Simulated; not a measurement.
# Tl2Ho4, PBE: a self-consistent calculation at fixed positions

Program: an electronic-structure code (development build), plane waves with its own PAW datasets. The cell is a known structure type with other elements put in, then strained and with its atoms displaced. It was generated, and needn't be a real material.

## Input

Lengths are in Å, energies in eV and positions fractional. Keys for the starting density, mixing and convergence are left out.

```yaml
crystal:
  lattice:
    - [5.167723, -0.00437, 0.01129]
    - [-2.587647, 4.538867, 0.00066]
    - [0.014053, 0.009062, 6.45672]
  atoms:
    - { symbol: Tl, position: [0.342179, 0.687057, 0.2777] }
    - { symbol: Tl, position: [0.660485, 0.335482, 0.729769] }
    - { symbol: Ho, position: [0.311117, 0.68982, 0.756634] }
    - { symbol: Ho, position: [0.644216, 0.325604, 0.270422] }
    - { symbol: Ho, position: [0.986269, 0.983712, 0.967969] }
    - { symbol: Ho, position: [0.012061, 0.044651, 0.482124] }
kpoints:
  mp_grid: { grid: [4, 4, 3], shift: [0.5, 0.0, 0.5] }
magnetization:
  spin_polarized: false
scf:
  occupations: { method: fermi_dirac }
  lower_state_search: "off"
hamiltonian:
  pseudopotentials: { kind: paw }
  xc: pbe
basis:
  ecutwfc: 420
```

## Result

- Free energy: -68157.5916 eV per cell, -11359.5986 eV per atom (its zero depends on the PAW datasets)
- Energy extrapolated to zero smearing: -68156.3264 eV per cell
- Valence electrons: 110
- k-points at the start of the run: 24
- Spin: not polarised

Electrons near each atom are the smooth valence density's integral over a sphere (radii in Å: Tl 1.40, Ho 1.40). The spheres may overlap, only waves up to 11 Å⁻¹ are summed, and the values aren't ionic charges.

| Atom | Electrons |
|---|---|
| Tl 1 | 11.54 |
| Tl 2 | 11.56 |
| Ho 3 | 19.09 |
| Ho 4 | 19.09 |
| Ho 5 | 19.03 |
| Ho 6 | 19.07 |

Long-wave Fourier components of the smooth valence density, as its integral over the cell times exp(-iG·r), in electrons:

| h k l | d, Å | Re | Im |
|---|---|---|---|
| 0 0 1 | 6.457 | -5.27 | 1.87 |
| 0 1 0 | 4.537 | 10.4 | -1.67 |
| 1 -1 0 | 4.494 | 4.25 | -1.15 |
| 1 0 0 | 4.487 | 6.39 | -2.11 |
| 0 1 1 | 3.717 | -11.7 | 9.34 |
| 0 1 -1 | 3.707 | 15.8 | 6.08 |
| 1 0 1 | 3.694 | 13.9 | 5.74 |
| 1 -1 1 | 3.692 | -7.91 | -3.87 |
| 1 -1 -1 | 3.684 | 11.4 | 1.11 |
| 1 0 -1 | 3.676 | -9.66 | -4.46 |
| 0 0 2 | 3.228 | -15.3 | 14.2 |
| 0 1 2 | 2.634 | 36.8 | 2.40 |
| 1 0 2 | 2.627 | 42.4 | 6.82 |
| 0 1 -2 | 2.627 | 38.7 | -8.79 |

This state isn't known to be the ground state.
